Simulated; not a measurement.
# La4Se8Cu4, PBE: a self-consistent calculation at fixed positions

Program: an electronic-structure code (development build), plane waves with its own PAW datasets. The cell is a known structure type with other elements put in, then strained and with its atoms displaced. It was generated, and needn't be a real material.

## Input

Lengths are in Å, energies in eV and positions fractional. Keys for the starting density, mixing and convergence are left out.

```yaml
crystal:
  lattice:
    - [6.823373, 0.040434, -0.01095]
    - [0.044661, 7.50837, -0.150016]
    - [-1.09576, -0.146899, 7.080328]
  atoms:
    - { symbol: La, position: [0.823545, 0.072807, 0.206221] }
    - { symbol: La, position: [0.219658, 0.558975, 0.321951] }
    - { symbol: La, position: [0.159234, 0.944556, 0.78905] }
    - { symbol: La, position: [0.804136, 0.482296, 0.672699] }
    - { symbol: Se, position: [0.41853, 0.641482, 0.710514] }
    - { symbol: Se, position: [0.571917, 0.130115, 0.747437] }
    - { symbol: Se, position: [0.578534, 0.399991, 0.293615] }
    - { symbol: Se, position: [0.415239, 0.87347, 0.236777] }
    - { symbol: Cu, position: [0.404299, 0.204047, 0.430705] }
    - { symbol: Cu, position: [0.597725, 0.660626, 0.071415] }
    - { symbol: Cu, position: [0.609789, 0.840016, 0.586816] }
    - { symbol: Cu, position: [0.418734, 0.334521, 0.937306] }
    - { symbol: Se, position: [0.0732, 0.239393, 0.508874] }
    - { symbol: Se, position: [0.908935, 0.750775, 0.988878] }
    - { symbol: Se, position: [0.937133, 0.786794, 0.491092] }
    - { symbol: Se, position: [0.056365, 0.243271, 0.964957] }
kpoints:
  mp_grid: { grid: [3, 3, 3], shift: [0.0, 0.5, 0.5] }
magnetization:
  spin_polarized: false
scf:
  occupations: { method: fermi_dirac }
  lower_state_search: "off"
hamiltonian:
  pseudopotentials: { kind: paw }
  xc: pbe
basis:
  ecutwfc: 420
```

## Result

- Free energy: -95272.3408 eV per cell, -5954.5213 eV per atom (its zero depends on the PAW datasets)
- Energy extrapolated to zero smearing: -95272.3402 eV per cell
- Valence electrons: 248
- k-points at the start of the run: 14
- Spin: not polarised

Electrons near each atom are the smooth valence density's integral over a sphere (radii in Å: La 1.40, Se 1.40, Cu 1.40). The spheres may overlap, only waves up to 11 Å⁻¹ are summed, and the values aren't ionic charges.

| Atom | Electrons |
|---|---|
| La 1 | 8.23 |
| La 2 | 8.27 |
| La 3 | 8.35 |
| La 4 | 8.26 |
| Se 5 | 15.23 |
| Se 6 | 15.18 |
| Se 7 | 15.32 |
| Se 8 | 15.13 |
| Cu 9 | 18.69 |
| Cu 10 | 18.51 |
| Cu 11 | 18.65 |
| Cu 12 | 18.39 |
| Se 13 | 15.25 |
| Se 14 | 15.22 |
| Se 15 | 15.31 |
| Se 16 | 15.22 |

Long-wave Fourier components of the smooth valence density, as the integral over the cell of the density times exp(-iG·r), in electrons:

| h k l | d, Å | Re | Im |
|---|---|---|---|
| 0 1 0 | 7.503 | -0.40 | 1.26 |
| 0 0 1 | 7.074 | -9.30 | 5.25 |
| 1 0 0 | 6.741 | -44.4 | 3.61 |
| 1 0 -1 | 5.306 | 4.09 | -0.55 |
| 0 1 -1 | 5.253 | -16.4 | -3.51 |
| 0 1 1 | 5.048 | -15.8 | 7.62 |
| 1 1 0 | 5.029 | -19.0 | 1.39 |
| 1 -1 0 | 5.001 | 42.5 | 0.18 |
| 1 0 1 | 4.543 | 0.77 | 7.47 |
| 1 1 -1 | 4.404 | 20.0 | 0.55 |
| 1 -1 -1 | 4.264 | 24.4 | 0.96 |
| 1 -1 1 | 3.924 | 11.0 | -2.47 |
| 1 1 1 | 3.849 | 11.7 | -13.7 |
| 0 2 0 | 3.752 | -65.7 | 4.56 |

This state isn't known to be the ground state.
